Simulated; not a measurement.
# Sr3TbCd2As4, r2SCAN: a self-consistent calculation at fixed positions

Program: an electronic-structure code (development build), plane waves with its own PAW datasets. The cell is a crystal's, with a point defect. It was generated, and needn't be a real material.

## Input

Lengths are in Å, energies in eV and positions fractional. Keys for the starting density, mixing and convergence are left out.

```yaml
crystal:
  lattice:
    - [4.315451, -0.102098, 0.111535]
    - [2.351821, -8.353822, 0.137729]
    - [-0.190375, 0.073588, -7.22955]
  atoms:
    - { symbol: Sr, position: [0.294771, 0.391798, 0.387568] }
    - { symbol: Sr, position: [0.692319, 0.586434, 0.897348] }
    - { symbol: Tb, position: [0.486148, 0.062892, 0.717587] }
    - { symbol: Sr, position: [0.5397, 0.929973, 0.232115] }
    - { symbol: Cd, position: [0.10575, 0.810791, 0.56324] }
    - { symbol: Cd, position: [0.90676, 0.190583, 0.062928] }
    - { symbol: As, position: [0.039964, 0.885826, 0.938233] }
    - { symbol: As, position: [0.946988, 0.116617, 0.448745] }
    - { symbol: As, position: [0.331229, 0.354533, 0.992767] }
    - { symbol: As, position: [0.683183, 0.656339, 0.493935] }
kpoints:
  mp_grid: { grid: [5, 2, 3], shift: [0.5, 0.5, 0.0] }
magnetization:
  spin_polarized: false
scf:
  occupations: { method: fermi_dirac }
  lower_state_search: standard
hamiltonian:
  pseudopotentials: { kind: paw }
  xc: r2scan
basis:
  ecutwfc: 500
```

## Result

- Free energy: -56621.7572 eV per cell, -5662.1757 eV per atom (its zero depends on the PAW datasets)
- Energy extrapolated to zero smearing: -56621.6328 eV per cell
- Valence electrons: 149
- k-points at the start of the run: 15
- Spin: not polarised

Electrons near each atom are the smooth valence density's integral over a sphere (radii in Å: Sr 1.40, Tb 1.40, Cd 1.40, As 1.40). The spheres may overlap, only waves up to 11 Å⁻¹ are summed, and the values aren't ionic charges.

| Atom | Electrons |
|---|---|
| Sr 1 | 8.07 |
| Sr 2 | 8.06 |
| Tb 3 | 16.86 |
| Sr 4 | 8.15 |
| Cd 5 | 18.96 |
| Cd 6 | 18.91 |
| As 7 | 14.24 |
| As 8 | 14.27 |
| As 9 | 14.30 |
| As 10 | 14.28 |

Long-wave Fourier components of the smooth valence density, as its integral over the cell times exp(-iG·r), in electrons:

| h k l | d, Å | Re | Im |
|---|---|---|---|
| 0 1 0 | 8.295 | 28.4 | -3.62 |
| 0 0 1 | 7.221 | -2.50 | 8.91 |
| 0 1 -1 | 5.496 | 10.1 | -34.8 |
| 0 1 1 | 5.398 | -17.7 | -18.5 |
| 1 1 0 | 4.217 | 14.3 | 3.17 |
| 0 2 0 | 4.147 | -9.74 | -3.93 |
| 1 0 0 | 4.123 | 13.9 | 0.58 |
| 1 1 -1 | 3.732 | 12.0 | 10.1 |
| 1 0 -1 | 3.652 | -4.27 | 5.55 |
| 0 2 -1 | 3.625 | -2.06 | 11.3 |
| 0 0 2 | 3.611 | 45.7 | -0.20 |
| 0 2 1 | 3.568 | 4.61 | 24.5 |
| 1 1 1 | 3.557 | -5.40 | -0.29 |
| 1 0 1 | 3.514 | 6.95 | -8.76 |

This state isn't known to be the ground state.
